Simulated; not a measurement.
# O6La2Co2, PBE with spin-orbit coupling: a self-consistent calculation at fixed positions

Program: an electronic-structure code (development build), plane waves with its own PAW datasets. The cell is strained, with displaced atoms. It was generated, and needn't be a real material.

## Input

Lengths are in Å, energies in eV and positions fractional. Keys for the starting density, mixing and convergence are left out.

```yaml
crystal:
  lattice:
    - [2.653492, 2.717297, 3.812443]
    - [2.664287, -2.796267, 3.86127]
    - [5.443694, -0.010654, 0.011882]
  atoms:
    - { symbol: O, position: [0.66279, 0.303011, 0.263408] }
    - { symbol: O, position: [0.323497, 0.711359, 0.741363] }
    - { symbol: La, position: [0.258946, 0.74035, 0.292007] }
    - { symbol: La, position: [0.753294, 0.278254, 0.70499] }
    - { symbol: O, position: [0.296398, 0.250795, 0.732468] }
    - { symbol: O, position: [0.805566, 0.735009, 0.700858] }
    - { symbol: O, position: [0.714564, 0.768273, 0.251382] }
    - { symbol: O, position: [0.16947, 0.279811, 0.295369] }
    - { symbol: Co, position: [0.465964, 0.95768, 0.560501] }
    - { symbol: Co, position: [0.976823, 0.495581, 0.005795] }
kpoints:
  mp_grid: { grid: [4, 4, 4], shift: [0.0, 0.5, 0.0] }
magnetization:
  noncollinear: true
  spin_orbit: true
scf:
  occupations: { method: fermi_dirac }
hamiltonian:
  pseudopotentials: { kind: paw_fr }
  xc: pbe
basis:
  ecutwfc: 420
```

## Result

- Free energy: -26172.5010 eV per cell, -2617.2501 eV per atom (its zero depends on the PAW datasets)
- Energy extrapolated to zero smearing: -26172.4048 eV per cell
- Valence electrons: 92
- k-points at the start of the run: 32
- Spin: spinor wavefunctions, with every site's spin moment under 0.01 μB

Electrons near each atom are the smooth valence density's integral over a sphere (radii in Å: O 0.95, La 1.40, Co 1.39). The spheres may overlap, only waves up to 11 Å⁻¹ are summed, and the values aren't ionic charges.

| Atom | Electrons |
|---|---|
| O 1 | 5.65 |
| O 2 | 5.98 |
| La 3 | 8.29 |
| La 4 | 8.33 |
| O 5 | 5.68 |
| O 6 | 5.71 |
| O 7 | 5.67 |
| O 8 | 5.69 |
| Co 9 | 18.70 |
| Co 10 | 17.42 |

Long-wave Fourier components of the smooth valence density, as its integral over the cell times exp(-iG·r), in electrons:

| h k l | d, Å | Re | Im |
|---|---|---|---|
| 0 1 0 | 4.513 | -6.14 | 3.60 |
| 0 0 1 | 4.468 | -7.06 | 4.63 |
| 1 0 0 | 4.438 | -3.50 | -0.67 |
| 1 1 1 | 4.408 | -2.07 | -0.29 |
| 0 1 1 | 3.881 | -24.8 | 1.93 |
| 1 0 1 | 3.865 | 25.5 | -0.92 |
| 1 1 0 | 3.831 | -24.3 | -9.24 |
| 1 -1 0 | 2.756 | -21.4 | -0.33 |
| 0 1 -1 | 2.752 | -19.6 | -7.34 |
| 1 2 1 | 2.730 | 21.1 | 6.59 |
| 1 0 -1 | 2.723 | 19.2 | 9.18 |
| 1 1 2 | 2.722 | -21.2 | 3.33 |
| 2 1 1 | 2.691 | -22.4 | -4.44 |
| 1 -1 1 | 2.353 | -0.11 | -5.38 |

A later search on this cell and these settings reached a state 7.2 meV per atom lower, so the state above isn't the ground state.
